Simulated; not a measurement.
# Co2Mn4O8, r2SCAN: a self-consistent calculation at fixed positions

Program: an electronic-structure code (development build), plane waves with its own PAW datasets. The cell is a known structure type with other elements put in, at an estimated volume. It was generated, and needn't be a real material.

## Input

Lengths are in Å, energies in eV and positions fractional. Keys for the starting density, mixing and convergence are left out.

```yaml
crystal:
  lattice:
    - [0.0, 3.99947412, 3.99947412]
    - [3.99947412, 0.0, 3.99947412]
    - [3.99947412, 3.99947412, 0.0]
  atoms:
    - { symbol: Co, position: [0.125, 0.125, 0.125] }
    - { symbol: Co, position: [0.875, 0.875, 0.875] }
    - { symbol: Mn, position: [0.5, 0.5, 0.5] }
    - { symbol: Mn, position: [0.0, 0.5, 0.5] }
    - { symbol: Mn, position: [0.5, 0.5, 0.0] }
    - { symbol: Mn, position: [0.5, 0.0, 0.5] }
    - { symbol: O, position: [0.2634, 0.2634, 0.2634] }
    - { symbol: O, position: [0.2902, 0.7366, 0.7366] }
    - { symbol: O, position: [0.2634, 0.2634, 0.7098] }
    - { symbol: O, position: [0.7366, 0.2902, 0.7366] }
    - { symbol: O, position: [0.7098, 0.2634, 0.2634] }
    - { symbol: O, position: [0.7366, 0.7366, 0.7366] }
    - { symbol: O, position: [0.2634, 0.7098, 0.2634] }
    - { symbol: O, position: [0.7366, 0.7366, 0.2902] }
kpoints:
  mp_grid: { grid: [4, 4, 4], shift: [0.0, 0.0, 0.0] }
magnetization:
  spin_polarized: false
scf:
  occupations: { method: fermi_dirac }
  lower_state_search: "off"
hamiltonian:
  pseudopotentials: { kind: paw }
  xc: r2scan
basis:
  ecutwfc: 500
```

## Result

- Free energy: -30423.0496 eV per cell, -2173.0750 eV per atom (its zero depends on the PAW datasets)
- Energy extrapolated to zero smearing: -30422.7007 eV per cell
- Valence electrons: 142
- k-points at the start of the run: 8
- Spin: not polarised

Electrons near each atom are the smooth valence density's integral over a sphere (radii in Å: Co 1.39, Mn 1.40, O 0.95). The spheres may overlap, only waves up to 11 Å⁻¹ are summed, and the values aren't ionic charges.

| Atom | Electrons |
|---|---|
| Co 1 | 17.09 |
| Co 2 | 17.09 |
| Mn 3 | 16.11 |
| Mn 4 | 16.11 |
| Mn 5 | 16.11 |
| Mn 6 | 16.11 |
| O 7 | 5.84 |
| O 8 | 5.84 |
| O 9 | 5.84 |
| O 10 | 5.84 |
| O 11 | 5.84 |
| O 12 | 5.84 |
| O 13 | 5.84 |
| O 14 | 5.84 |

Long-wave Fourier components of the smooth valence density, as its integral over the cell times exp(-iG·r), in electrons:

| h k l | d, Å | Re | Im |
|---|---|---|---|
| 0 0 1 | 4.618 | -9.63 | 0.00 |
| 0 1 0 | 4.618 | -9.63 | 0.00 |
| 1 0 0 | 4.618 | -9.63 | 0.00 |
| 1 1 1 | 4.618 | 9.63 | 0.00 |
| 0 1 -1 | 2.828 | 25.2 | 0.00 |
| 1 0 -1 | 2.828 | 25.2 | 0.00 |
| 1 1 2 | 2.828 | -25.2 | 0.00 |
| 1 2 1 | 2.828 | -25.2 | 0.00 |
| 1 -1 0 | 2.828 | 25.2 | 0.00 |
| 2 1 1 | 2.828 | -25.2 | 0.00 |
| 0 1 2 | 2.412 | -32.2 | 0.00 |
| 0 2 1 | 2.412 | -32.2 | 0.00 |
| 1 0 2 | 2.412 | -32.2 | 0.00 |
| 1 1 -1 | 2.412 | 32.2 | 0.00 |

This state isn't known to be the ground state.
